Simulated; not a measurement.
# Ba2Hf2F12, a composed functional: a self-consistent calculation at fixed positions

Program: an electronic-structure code (development build), plane waves with its own PAW datasets. The cell is a known structure type with other elements put in, at an estimated volume. It was generated, and needn't be a real material.

## Input

Lengths are in Å, energies in eV and positions fractional. Keys for the starting density, mixing and convergence are left out.

```yaml
crystal:
  lattice:
    - [3.83962, 5.677199, 0.0]
    - [3.83962, -5.677199, 0.0]
    - [0.0, 0.0, -5.509737]
  atoms:
    - { symbol: Ba, position: [0.25, 0.75, 0.5584] }
    - { symbol: Ba, position: [0.75, 0.25, 0.4416] }
    - { symbol: Hf, position: [0.25, 0.25, 0.0] }
    - { symbol: Hf, position: [0.75, 0.75, 0.0] }
    - { symbol: F, position: [0.43, 0.57, 0.847] }
    - { symbol: F, position: [0.07, 0.93, 0.847] }
    - { symbol: F, position: [0.57, 0.43, 0.153] }
    - { symbol: F, position: [0.93, 0.07, 0.153] }
    - { symbol: F, position: [0.677, 0.927, 0.753] }
    - { symbol: F, position: [0.823, 0.573, 0.753] }
    - { symbol: F, position: [0.927, 0.677, 0.247] }
    - { symbol: F, position: [0.573, 0.823, 0.247] }
    - { symbol: F, position: [0.323, 0.073, 0.247] }
    - { symbol: F, position: [0.177, 0.427, 0.247] }
    - { symbol: F, position: [0.073, 0.323, 0.753] }
    - { symbol: F, position: [0.427, 0.177, 0.753] }
kpoints:
  mp_grid: { grid: [3, 3, 3], shift: [0.0, 0.0, 0.5] }
magnetization:
  spin_polarized: false
scf:
  occupations: { method: fermi_dirac }
  lower_state_search: "off"
hamiltonian:
  pseudopotentials: { kind: paw }
  xc: { exchange: r2scan, correlation: pbe }
basis:
  ecutwfc: 500
```

## Result

- Free energy: -53138.9877 eV per cell, -3321.1867 eV per atom (its zero depends on the PAW datasets)
- Energy extrapolated to zero smearing: -53138.9877 eV per cell
- Valence electrons: 156
- k-points at the start of the run: 8
- Spin: not polarised

Electrons near each atom are the smooth valence density's integral over a sphere (radii in Å: Ba 1.40, Hf 1.40, F 0.96). The spheres may overlap, only waves up to 11 Å⁻¹ are summed, and the values aren't ionic charges.

| Atom | Electrons |
|---|---|
| Ba 1 | 7.33 |
| Ba 2 | 7.33 |
| Hf 3 | 24.20 |
| Hf 4 | 24.20 |
| F 5 | 6.80 |
| F 6 | 6.80 |
| F 7 | 6.80 |
| F 8 | 6.80 |
| F 9 | 6.80 |
| F 10 | 6.80 |
| F 11 | 6.80 |
| F 12 | 6.80 |
| F 13 | 6.80 |
| F 14 | 6.80 |
| F 15 | 6.80 |
| F 16 | 6.80 |

Long-wave Fourier components of the smooth valence density, as its integral over the cell times exp(-iG·r), in electrons:

| h k l | d, Å | Re | Im |
|---|---|---|---|
| 1 -1 0 | 5.677 | 47.9 | 0.00 |
| 0 0 1 | 5.510 | 47.9 | 0.00 |
| 0 1 1 | 4.165 | -1.20 | 0.00 |
| 0 1 -1 | 4.165 | 1.20 | 0.00 |
| 1 0 1 | 4.165 | 1.20 | 0.00 |
| 1 0 -1 | 4.165 | -1.20 | 0.00 |
| 1 -1 1 | 3.954 | 58.2 | 0.00 |
| 1 -1 -1 | 3.954 | 58.2 | 0.00 |
| 1 1 0 | 3.840 | -43.8 | 0.00 |
| 0 2 0 | 3.180 | -28.8 | 0.00 |
| 2 0 0 | 3.180 | -28.8 | 0.00 |
| 1 1 1 | 3.150 | -30.3 | 0.00 |
| 1 1 -1 | 3.150 | -30.3 | 0.00 |
| 1 -2 1 | 2.890 | 5.04 | 0.00 |

This state isn't known to be the ground state.
